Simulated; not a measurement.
# SmRh3B2, revPBE: a self-consistent calculation at fixed positions

Program: an electronic-structure code (development build), plane waves with its own PAW datasets. The cell is a slab in vacuum. It was generated, and needn't be a real material.

## Input

Lengths are in Å, energies in eV and positions fractional. Keys for the starting density, mixing and convergence are left out.

```yaml
crystal:
  lattice:
    - [3.132105, 0.0, 0.0]
    - [0.207624, -5.165688, 0.0]
    - [0.0, 0.0, 17.470463]
  atoms:
    - { symbol: Sm, position: [0.956226, 0.2051, 0.113672] }
    - { symbol: Rh, position: [0.509677, 0.433619, 0.237622] }
    - { symbol: Rh, position: [0.42953, 0.689298, 0.114762] }
    - { symbol: Rh, position: [0.545323, 0.937425, 0.267085] }
    - { symbol: B, position: [0.014756, 0.722445, 0.034808] }
    - { symbol: B, position: [0.971202, 0.712087, 0.217103] }
kpoints:
  mp_grid: { grid: [6, 4, 1], shift: [0.5, 0.0, 0.0] }
magnetization:
  spin_polarized: false
scf:
  occupations: { method: fermi_dirac }
  lower_state_search: "off"
hamiltonian:
  pseudopotentials: { kind: paw }
  xc: revpbe
basis:
  ecutwfc: 420
```

## Result

- Free energy: -27783.9013 eV per cell, -4630.6502 eV per atom (its zero depends on the PAW datasets)
- Energy extrapolated to zero smearing: -27783.4972 eV per cell
- Valence electrons: 73
- k-points at the start of the run: 12
- Spin: not polarised

Electrons near each atom are the smooth valence density's integral over a sphere (radii in Å: Sm 1.40, Rh 1.40, B 1.15). The spheres may overlap, only waves up to 11 Å⁻¹ are summed, and the values aren't ionic charges.

| Atom | Electrons |
|---|---|
| Sm 1 | 13.84 |
| Rh 2 | 16.45 |
| Rh 3 | 16.64 |
| Rh 4 | 16.30 |
| B 5 | 2.64 |
| B 6 | 3.10 |

Long-wave Fourier components of the smooth valence density, as its integral over the cell times exp(-iG·r), in electrons:

| h k l | d, Å | Re | Im |
|---|---|---|---|
| 0 0 1 | 17.471 | 27.3 | -58.1 |
| 0 0 2 | 8.735 | -27.4 | -31.6 |
| 0 0 3 | 5.824 | -13.8 | 5.73 |
| 0 1 0 | 5.166 | -2.70 | 5.54 |
| 0 1 1 | 4.954 | -1.06 | 4.38 |
| 0 1 -1 | 4.954 | -7.46 | 0.85 |
| 0 1 2 | 4.446 | 1.06 | 7.24 |
| 0 1 -2 | 4.446 | -1.21 | -6.24 |
| 0 0 4 | 4.368 | 3.67 | -8.05 |
| 0 1 3 | 3.864 | 8.58 | 3.43 |
| 0 1 -3 | 3.864 | 6.19 | 1.10 |
| 0 0 5 | 3.494 | -19.1 | -14.3 |
| 0 1 4 | 3.335 | 4.62 | -7.24 |
| 0 1 -4 | 3.335 | -2.73 | 7.49 |

This state isn't known to be the ground state.
